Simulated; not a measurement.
# Mn2S3Cs4, PBE: a self-consistent calculation at fixed positions

Program: an electronic-structure code (development build), plane waves with its own PAW datasets. The cell is a crystal's, with a point defect. It was generated, and needn't be a real material.

## Input

Lengths are in Å, energies in eV and positions fractional. Keys for the starting density, mixing and convergence are left out.

```yaml
crystal:
  lattice:
    - [-0.033327, 0.143453, 6.454539]
    - [7.547514, -0.147278, -0.037839]
    - [3.65144, 6.68541, -3.092488]
  atoms:
    - { symbol: Mn, position: [0.252799, 0.997812, 0.004501] }
    - { symbol: Mn, position: [0.742163, 0.001536, 0.997702] }
    - { symbol: S, position: [0.893914, 0.28249, 0.798541] }
    - { symbol: S, position: [0.102749, 0.716349, 0.196022] }
    - { symbol: S, position: [0.607033, 0.08, 0.198883] }
    - { symbol: Cs, position: [0.143861, 0.1897, 0.293813] }
    - { symbol: Cs, position: [0.840601, 0.812848, 0.698347] }
    - { symbol: Cs, position: [0.356486, 0.488254, 0.708336] }
    - { symbol: Cs, position: [0.65304, 0.506777, 0.302292] }
kpoints:
  mp_grid: { grid: [3, 3, 3], shift: [0.5, 0.0, 0.5] }
magnetization:
  spin_polarized: false
scf:
  occupations: { method: fermi_dirac }
  lower_state_search: "off"
hamiltonian:
  pseudopotentials: { kind: paw }
  xc: pbe
basis:
  ecutwfc: 420
```

## Result

- Free energy: -33188.2313 eV per cell, -3687.5813 eV per atom (its zero depends on the PAW datasets)
- Energy extrapolated to zero smearing: -33187.9774 eV per cell
- Valence electrons: 84
- k-points at the start of the run: 14
- Spin: not polarised

Electrons near each atom are the smooth valence density's integral over a sphere (radii in Å: Mn 1.40, S 1.32, Cs 1.40). The spheres may overlap, only waves up to 11 Å⁻¹ are summed, and the values aren't ionic charges.

| Atom | Electrons |
|---|---|
| Mn 1 | 14.04 |
| Mn 2 | 14.09 |
| S 3 | 5.22 |
| S 4 | 5.22 |
| S 5 | 5.26 |
| Cs 6 | 6.69 |
| Cs 7 | 6.69 |
| Cs 8 | 6.69 |
| Cs 9 | 6.70 |

Long-wave Fourier components of the smooth valence density, as its integral over the cell times exp(-iG·r), in electrons:

| h k l | d, Å | Re | Im |
|---|---|---|---|
| 0 0 1 | 6.822 | 24.6 | -5.12 |
| 0 1 0 | 6.714 | 21.5 | -2.77 |
| 0 1 1 | 6.493 | 26.8 | -5.28 |
| 1 0 0 | 5.934 | 2.82 | 3.77 |
| 1 0 -1 | 5.733 | 3.83 | -2.58 |
| 1 -1 -1 | 4.923 | 1.01 | -4.27 |
| 1 1 0 | 4.881 | 1.68 | 3.81 |
| 1 -1 0 | 4.110 | 4.17 | 0.84 |
| 1 1 1 | 3.985 | -5.29 | 2.64 |
| 0 1 -1 | 3.965 | 28.2 | 2.81 |
| 1 1 -1 | 3.954 | 5.18 | 0.02 |
| 1 -1 -2 | 3.884 | -4.63 | -2.99 |
| 0 1 2 | 3.828 | 34.2 | -0.74 |
| 1 0 1 | 3.797 | -2.56 | 2.09 |

This state isn't known to be the ground state.
